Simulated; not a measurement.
# S8Cu4Sc4, r2SCAN +U: a self-consistent calculation at fixed positions

Program: an electronic-structure code (development build), plane waves with its own PAW datasets. The cell is strained, with displaced atoms. It was generated, and needn't be a real material.

## Input

Lengths are in Å, energies in eV and positions fractional. Keys for the starting density, mixing and convergence are left out.

```yaml
crystal:
  lattice:
    - [3.815306, 6.637261, -0.00078]
    - [-3.777747, 6.615576, 0.004387]
    - [-0.00422, 0.001701, 6.240704]
  atoms:
    - { symbol: S, position: [0.190043, 0.168014, 0.756439] }
    - { symbol: S, position: [0.189319, 0.663166, 0.762082] }
    - { symbol: S, position: [0.646456, 0.226611, 0.764477] }
    - { symbol: S, position: [0.656425, 0.654754, 0.728845] }
    - { symbol: S, position: [0.293888, 0.337911, 0.242541] }
    - { symbol: S, position: [0.354168, 0.807299, 0.273295] }
    - { symbol: S, position: [0.834779, 0.336159, 0.286535] }
    - { symbol: S, position: [0.814657, 0.849852, 0.257273] }
    - { symbol: Cu, position: [0.168126, 0.157968, 0.372365] }
    - { symbol: Cu, position: [0.193019, 0.659922, 0.418613] }
    - { symbol: Cu, position: [0.629953, 0.164472, 0.387915] }
    - { symbol: Cu, position: [0.676174, 0.644548, 0.414995] }
    - { symbol: Sc, position: [0.997153, 0.032682, 0.949557] }
    - { symbol: Sc, position: [0.032581, 0.479823, 0.019979] }
    - { symbol: Sc, position: [0.446577, 0.020513, 0.036215] }
    - { symbol: Sc, position: [0.508294, 0.524731, 0.012448] }
kpoints:
  mp_grid: { grid: [3, 3, 3], shift: [0.0, 0.0, 0.0] }
magnetization:
  spin_polarized: false
scf:
  occupations: { method: fermi_dirac, width: 0.0181 }
  lower_state_search: "off"
hamiltonian:
  pseudopotentials: { kind: paw }
  xc: r2scan
  hubbard:
    projectors: all-electron-ortho-atomic
    sites: [{ species: Cu, l: d, u_eff: 2.86 }]
basis:
  ecutwfc: 500
```

## Result

- Free energy: -42352.2168 eV per cell, -2647.0136 eV per atom (its zero depends on the PAW datasets)
- Energy extrapolated to zero smearing: -42352.2168 eV per cell
- Valence electrons: 168
- k-points at the start of the run: 14
- Spin: not polarised

Electrons near each atom are the smooth valence density's integral over a sphere (radii in Å: S 1.32, Cu 1.40, Sc 1.40). The spheres may overlap, only waves up to 11 Å⁻¹ are summed, and the values aren't ionic charges.

| Atom | Electrons |
|---|---|
| S 1 | 5.46 |
| S 2 | 5.45 |
| S 3 | 5.36 |
| S 4 | 5.58 |
| S 5 | 5.73 |
| S 6 | 5.59 |
| S 7 | 5.50 |
| S 8 | 5.39 |
| Cu 9 | 18.85 |
| Cu 10 | 18.71 |
| Cu 11 | 18.55 |
| Cu 12 | 19.21 |
| Sc 13 | 9.34 |
| Sc 14 | 9.54 |
| Sc 15 | 9.51 |
| Sc 16 | 9.55 |

Eigenvalues of the Hubbard occupation matrices (for one spin):

- Cu 9 3d: 0.96 0.97 0.98 0.99 0.99
- Cu 10 3d: 0.97 0.98 0.99 0.99 0.99
- Cu 11 3d: 0.97 0.98 0.99 0.99 0.99
- Cu 12 3d: 0.96 0.97 0.98 0.98 0.99

Long-wave Fourier components of the smooth valence density, as the integral over the cell of the density times exp(-iG·r), in electrons:

| h k l | d, Å | Re | Im |
|---|---|---|---|
| 1 1 0 | 6.626 | 0.21 | -7.09 |
| 1 0 0 | 6.604 | -6.93 | -8.49 |
| 0 1 0 | 6.572 | -4.56 | -4.62 |
| 0 0 1 | 6.241 | -21.7 | -42.4 |
| 1 1 1 | 4.544 | -2.33 | 5.71 |
| 1 1 -1 | 4.542 | -0.30 | -10.6 |
| 1 0 -1 | 4.538 | 6.74 | -7.92 |
| 1 0 1 | 4.534 | 1.91 | 0.91 |
| 0 1 1 | 4.529 | -1.04 | -7.98 |
| 0 1 -1 | 4.522 | 8.07 | -4.45 |
| 2 1 0 | 3.828 | -0.01 | -2.69 |
| 1 2 0 | 3.809 | -1.79 | 8.39 |
| 1 -1 0 | 3.796 | 1.68 | -1.62 |
| 2 2 0 | 3.313 | -18.7 | 43.3 |

This state isn't known to be the ground state.
